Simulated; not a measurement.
# Gd4Mn4Si4, r2SCAN: a self-consistent calculation at fixed positions

Program: an electronic-structure code (development build), plane waves with its own PAW datasets. The cell is a known structure type with other elements put in, at an estimated volume. It was generated, and needn't be a real material.

## Input

Lengths are in Å, energies in eV and positions fractional. Keys for the starting density, mixing and convergence are left out.

```yaml
crystal:
  lattice:
    - [7.15705937, 0.0, 0.0]
    - [0.0, 4.16049824, 0.0]
    - [0.0, 0.0, 8.21546846]
  atoms:
    - { symbol: Gd, position: [0.02392, 0.25, 0.67861] }
    - { symbol: Gd, position: [0.47608, 0.75, 0.17861] }
    - { symbol: Gd, position: [0.52392, 0.25, 0.82139] }
    - { symbol: Gd, position: [0.97608, 0.75, 0.32139] }
    - { symbol: Mn, position: [0.1388, 0.25, 0.0571] }
    - { symbol: Mn, position: [0.3612, 0.75, 0.5571] }
    - { symbol: Mn, position: [0.6388, 0.25, 0.4429] }
    - { symbol: Mn, position: [0.8612, 0.75, 0.9429] }
    - { symbol: Si, position: [0.2741, 0.25, 0.3768] }
    - { symbol: Si, position: [0.2259, 0.75, 0.8768] }
    - { symbol: Si, position: [0.7741, 0.25, 0.1232] }
    - { symbol: Si, position: [0.7259, 0.75, 0.6232] }
kpoints:
  mp_grid: { grid: [3, 4, 3], shift: [0.0, 0.0, 0.0] }
magnetization:
  spin_polarized: false
scf:
  occupations: { method: fermi_dirac }
  lower_state_search: standard
hamiltonian:
  pseudopotentials: { kind: paw }
  xc: r2scan
basis:
  ecutwfc: 500
```

## Result

- Free energy: -55524.1514 eV per cell, -4627.0126 eV per atom (its zero depends on the PAW datasets)
- Energy extrapolated to zero smearing: -55523.6460 eV per cell
- Valence electrons: 148
- k-points at the start of the run: 12
- Spin: not polarised

Electrons near each atom are the smooth valence density's integral over a sphere (radii in Å: Gd 1.40, Mn 1.40, Si 1.40). The spheres may overlap, only waves up to 11 Å⁻¹ are summed, and the values aren't ionic charges.

| Atom | Electrons |
|---|---|
| Gd 1 | 15.84 |
| Gd 2 | 15.84 |
| Gd 3 | 15.84 |
| Gd 4 | 15.84 |
| Mn 5 | 14.25 |
| Mn 6 | 14.25 |
| Mn 7 | 14.25 |
| Mn 8 | 14.25 |
| Si 9 | 3.33 |
| Si 10 | 3.33 |
| Si 11 | 3.33 |
| Si 12 | 3.33 |

Long-wave Fourier components of the smooth valence density, as the integral over the cell of the density times exp(-iG·r), in electrons:

| h k l | d, Å | Re | Im |
|---|---|---|---|
| 1 0 1 | 5.396 | 7.75 | 0.00 |
| 1 0 -1 | 5.396 | 7.75 | 0.00 |
| 0 0 2 | 4.108 | 4.30 | 0.00 |
| 0 1 1 | 3.712 | 22.9 | 0.00 |
| 0 1 -1 | 3.712 | -22.9 | 0.00 |
| 2 0 0 | 3.579 | 31.6 | 0.00 |
| 1 0 2 | 3.563 | -22.1 | 0.00 |
| 1 0 -2 | 3.563 | 22.1 | 0.00 |
| 1 1 1 | 3.295 | -24.7 | 0.00 |
| 1 1 -1 | 3.295 | -24.7 | 0.00 |
| 1 -1 1 | 3.295 | 24.7 | 0.00 |
| 1 -1 -1 | 3.295 | 24.7 | 0.00 |
| 2 0 1 | 3.281 | -1.85 | 0.00 |
| 2 0 -1 | 3.281 | 1.85 | 0.00 |

This state isn't known to be the ground state. Spin polarisation was switched off, and a magnetic state may lie much lower.
